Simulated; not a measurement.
# Bi2F2Br2, a composed functional: a self-consistent calculation at fixed positions

Program: an electronic-structure code (development build), plane waves with its own PAW datasets. The cell is a known structure type with other elements put in, at an estimated volume. It was generated, and needn't be a real material.

## Input

Lengths are in Å, energies in eV and positions fractional. Keys for the starting density, mixing and convergence are left out.

```yaml
crystal:
  lattice:
    - [4.239019, 0.0, 0.0]
    - [0.0, 4.239019, 0.0]
    - [0.0, 0.0, 7.697166]
  atoms:
    - { symbol: Bi, position: [0.0, 0.5, 0.195] }
    - { symbol: Bi, position: [0.5, 0.0, 0.805] }
    - { symbol: F, position: [0.0, 0.0, 0.0] }
    - { symbol: F, position: [0.5, 0.5, 0.0] }
    - { symbol: Br, position: [0.0, 0.5, 0.65] }
    - { symbol: Br, position: [0.5, 0.0, 0.35] }
kpoints:
  mp_grid: { grid: [3, 3, 1], shift: [0, 0, 0] }
magnetization:
  spin_polarized: false
scf:
  occupations: { method: fermi_dirac, width: 0.0471 }
hamiltonian:
  pseudopotentials: { kind: paw }
  xc: { exchange: pbe, correlation: pbe, exx: { coeff: 0.366 } }
basis:
  ecutwfc: 420
```

## Result

The hybrid ran on the mesh above. Its free energy and density were then corrected to a 4×4×3 mesh, by adding the change that a PBE run showed between the two meshes.

- Free energy: -31982.2181 eV per cell, -5330.3697 eV per atom (its zero depends on the PAW datasets)
- Valence electrons: 58
- k-points at the start of the run: 3
- Spin: not polarised

Electrons near each atom are the smooth valence density's integral over a sphere (radii in Å: Bi 1.40, F 0.96, Br 1.40). The spheres may overlap, only waves up to 11 Å⁻¹ are summed, and the values aren't ionic charges.

| Atom | Electrons |
|---|---|
| Bi 1 | 12.40 |
| Bi 2 | 12.40 |
| F 3 | 6.70 |
| F 4 | 6.70 |
| Br 5 | 6.04 |
| Br 6 | 6.04 |

Long-wave Fourier components of the smooth valence density, as its integral over the cell times exp(-iG·r), in electrons:

| h k l | d, Å | Re | Im |
|---|---|---|---|
| 0 0 1 | 7.697 | 15.3 | 0.00 |
| 0 0 2 | 3.849 | -5.25 | 0.00 |
| 0 1 1 | 3.713 | 0.00 | 11.3 |
| 0 1 -1 | 3.713 | 0.00 | -11.3 |
| 1 0 1 | 3.713 | 0.00 | -11.3 |
| 1 0 -1 | 3.713 | 0.00 | 11.3 |
| 1 1 0 | 2.997 | -10.3 | 0.00 |
| 1 -1 0 | 2.997 | -10.3 | 0.00 |
| 0 1 2 | 2.849 | 0.00 | 14.2 |
| 0 1 -2 | 2.849 | 0.00 | -14.2 |
| 1 0 2 | 2.849 | 0.00 | -14.2 |
| 1 0 -2 | 2.849 | 0.00 | 14.2 |
| 1 1 1 | 2.793 | 8.57 | 0.00 |
| 1 1 -1 | 2.793 | 8.57 | 0.00 |

This state isn't known to be the ground state.
